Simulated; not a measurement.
# Cd4Zr2, r2SCAN: a self-consistent calculation at fixed positions

Program: an electronic-structure code (development build), plane waves with its own PAW datasets. The cell is a known structure type with other elements put in, then strained and with its atoms displaced. It was generated, and needn't be a real material.

## Input

Lengths are in Å, energies in eV and positions fractional. Keys for the starting density, mixing and convergence are left out.

```yaml
crystal:
  lattice:
    - [-0.063826, 4.204697, 4.100969]
    - [4.06333, -0.109141, 4.146283]
    - [3.940258, 4.126939, 0.013931]
  atoms:
    - { symbol: Cd, position: [0.602573, 0.673876, 0.614237] }
    - { symbol: Cd, position: [0.168528, 0.547293, 0.654844] }
    - { symbol: Cd, position: [0.589136, 0.640524, 0.111158] }
    - { symbol: Cd, position: [0.636249, 0.079559, 0.639436] }
    - { symbol: Zr, position: [0.940165, 0.998259, 0.993584] }
    - { symbol: Zr, position: [0.243927, 0.349838, 0.209009] }
kpoints:
  mp_grid: { grid: [4, 4, 4], shift: [0.0, 0.0, 0.5] }
magnetization:
  spin_polarized: false
scf:
  occupations: { method: gaussian, width: 0.1124 }
  lower_state_search: "off"
hamiltonian:
  pseudopotentials: { kind: paw }
  xc: r2scan
basis:
  ecutwfc: 500
```

## Result

- Free energy: -41461.6154 eV per cell, -6910.2692 eV per atom (its zero depends on the PAW datasets)
- Energy extrapolated to zero smearing: -41461.5924 eV per cell
- Valence electrons: 104
- k-points at the start of the run: 32
- Spin: not polarised

Electrons near each atom are the smooth valence density's integral over a sphere (radii in Å: Cd 1.40, Zr 1.40). The spheres may overlap, only waves up to 11 Å⁻¹ are summed, and the values aren't ionic charges.

| Atom | Electrons |
|---|---|
| Cd 1 | 18.92 |
| Cd 2 | 18.88 |
| Cd 3 | 18.90 |
| Cd 4 | 18.90 |
| Zr 5 | 9.75 |
| Zr 6 | 9.81 |

Long-wave Fourier components of the smooth valence density, as its integral over the cell times exp(-iG·r), in electrons:

| h k l | d, Å | Re | Im |
|---|---|---|---|
| 0 1 0 | 4.866 | -16.3 | 18.0 |
| 1 0 0 | 4.794 | -22.1 | 11.6 |
| 1 1 1 | 4.698 | -7.17 | -17.1 |
| 0 0 1 | 4.675 | -9.07 | 18.9 |
| 1 0 1 | 4.217 | 2.62 | -0.98 |
| 1 1 0 | 4.116 | -6.67 | 7.15 |
| 0 1 1 | 4.030 | -1.44 | 4.13 |
| 1 -1 0 | 2.982 | 12.3 | 29.7 |
| 0 1 -1 | 2.956 | 6.45 | -3.58 |
| 2 1 1 | 2.935 | 8.36 | 11.5 |
| 1 2 1 | 2.901 | 8.44 | 5.74 |
| 1 0 -1 | 2.859 | 10.6 | 1.12 |
| 1 1 2 | 2.850 | 10.6 | -3.01 |
| 1 -1 1 | 2.568 | 9.65 | -25.2 |

This state isn't known to be the ground state.
